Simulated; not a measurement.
# K12N8Si8, r2SCAN: a self-consistent calculation at fixed positions

Program: an electronic-structure code (development build), plane waves with its own PAW datasets. The cell is a slab in vacuum. It was generated, and needn't be a real material.

## Input

Lengths are in Å, energies in eV and positions fractional. Keys for the starting density, mixing and convergence are left out.

```yaml
crystal:
  lattice:
    - [4.019457, 0.0, 0.0]
    - [-0.185359, 10.024758, 0.0]
    - [0.0, 0.0, 26.327606]
  atoms:
    - { symbol: K, position: [0.278805, 0.905701, 0.247825] }
    - { symbol: K, position: [0.273675, 0.524477, 0.583073] }
    - { symbol: K, position: [0.768181, 0.568452, 0.217263] }
    - { symbol: K, position: [0.772849, 0.195181, 0.560975] }
    - { symbol: "N", position: [0.238842, 0.386434, 0.259672] }
    - { symbol: "N", position: [0.290361, 0.019086, 0.595769] }
    - { symbol: "N", position: [0.77877, 0.089383, 0.209012] }
    - { symbol: "N", position: [0.773202, 0.721615, 0.545658] }
    - { symbol: "N", position: [0.230735, 0.660971, 0.294521] }
    - { symbol: "N", position: [0.270222, 0.276471, 0.632593] }
    - { symbol: "N", position: [0.781821, 0.799268, 0.16992] }
    - { symbol: "N", position: [0.775071, 0.443445, 0.50417] }
    - { symbol: Si, position: [0.265946, 0.496195, 0.314361] }
    - { symbol: Si, position: [0.271019, 0.124455, 0.654308] }
    - { symbol: Si, position: [0.750208, 0.996365, 0.157516] }
    - { symbol: Si, position: [0.762063, 0.627481, 0.480806] }
    - { symbol: Si, position: [0.240649, 0.405976, 0.038332] }
    - { symbol: Si, position: [0.248808, 0.034865, 0.378043] }
    - { symbol: Si, position: [0.748518, 0.440996, 0.087326] }
    - { symbol: Si, position: [0.784389, 0.080233, 0.433404] }
    - { symbol: K, position: [0.246644, 0.74359, 0.104146] }
    - { symbol: K, position: [0.245362, 0.365724, 0.440985] }
    - { symbol: K, position: [0.742252, 0.116915, 0.028124] }
    - { symbol: K, position: [0.739461, 0.744922, 0.35947] }
    - { symbol: K, position: [0.232225, 0.250856, 0.171305] }
    - { symbol: K, position: [0.257811, 0.877929, 0.510443] }
    - { symbol: K, position: [0.793646, 0.210884, 0.29738] }
    - { symbol: K, position: [0.775144, 0.8625, 0.635378] }
kpoints:
  mp_grid: { grid: [5, 2, 1], shift: [0.5, 0.0, 0.0] }
magnetization:
  spin_polarized: false
scf:
  occupations: { method: gaussian, width: 0.0124 }
  lower_state_search: "off"
hamiltonian:
  pseudopotentials: { kind: paw }
  xc: r2scan
basis:
  ecutwfc: 500
```

## Result

- Free energy: -26691.9565 eV per cell, -953.2842 eV per atom (its zero depends on the PAW datasets)
- Energy extrapolated to zero smearing: -26691.9539 eV per cell
- Valence electrons: 180
- k-points at the start of the run: 6
- Spin: not polarised

Electrons near each atom are the smooth valence density's integral over a sphere (radii in Å: K 1.40, N 1.02, Si 1.40). The spheres may overlap, only waves up to 11 Å⁻¹ are summed, and the values aren't ionic charges.

| Atom | Electrons |
|---|---|
| K 1 | 7.87 |
| K 2 | 7.84 |
| K 3 | 7.87 |
| K 4 | 7.88 |
| N 5 | 4.66 |
| N 6 | 4.64 |
| N 7 | 4.85 |
| N 8 | 4.57 |
| N 9 | 4.72 |
| N 10 | 4.75 |
| N 11 | 4.55 |
| N 12 | 4.56 |
| Si 13 | 4.01 |
| Si 14 | 4.22 |
| Si 15 | 4.01 |
| Si 16 | 3.38 |
| Si 17 | 3.08 |
| Si 18 | 3.02 |
| Si 19 | 3.10 |
| Si 20 | 3.02 |
| K 21 | 7.87 |
| K 22 | 7.87 |
| K 23 | 7.81 |
| K 24 | 7.87 |
| K 25 | 7.89 |
| K 26 | 7.90 |
| K 27 | 7.89 |
| K 28 | 7.88 |

Long-wave Fourier components of the smooth valence density, as its integral over the cell times exp(-iG·r), in electrons:

| h k l | d, Å | Re | Im |
|---|---|---|---|
| 0 0 1 | 26.328 | -45.4 | -58.5 |
| 0 0 2 | 13.164 | 4.72 | -44.2 |
| 0 1 0 | 10.025 | 5.38 | -3.19 |
| 0 1 1 | 9.369 | 5.25 | 1.96 |
| 0 1 -1 | 9.369 | -1.85 | -8.79 |
| 0 0 3 | 8.776 | -7.56 | 32.0 |
| 0 1 2 | 7.975 | -4.14 | -13.2 |
| 0 1 -2 | 7.975 | -2.22 | 5.81 |
| 0 1 3 | 6.603 | 7.48 | -4.23 |
| 0 1 -3 | 6.603 | 4.70 | -9.87 |
| 0 0 4 | 6.582 | 2.32 | -16.0 |
| 0 1 4 | 5.502 | -2.39 | -1.15 |
| 0 1 -4 | 5.502 | -13.4 | -14.8 |
| 0 0 5 | 5.266 | 11.1 | -9.51 |

This state isn't known to be the ground state.
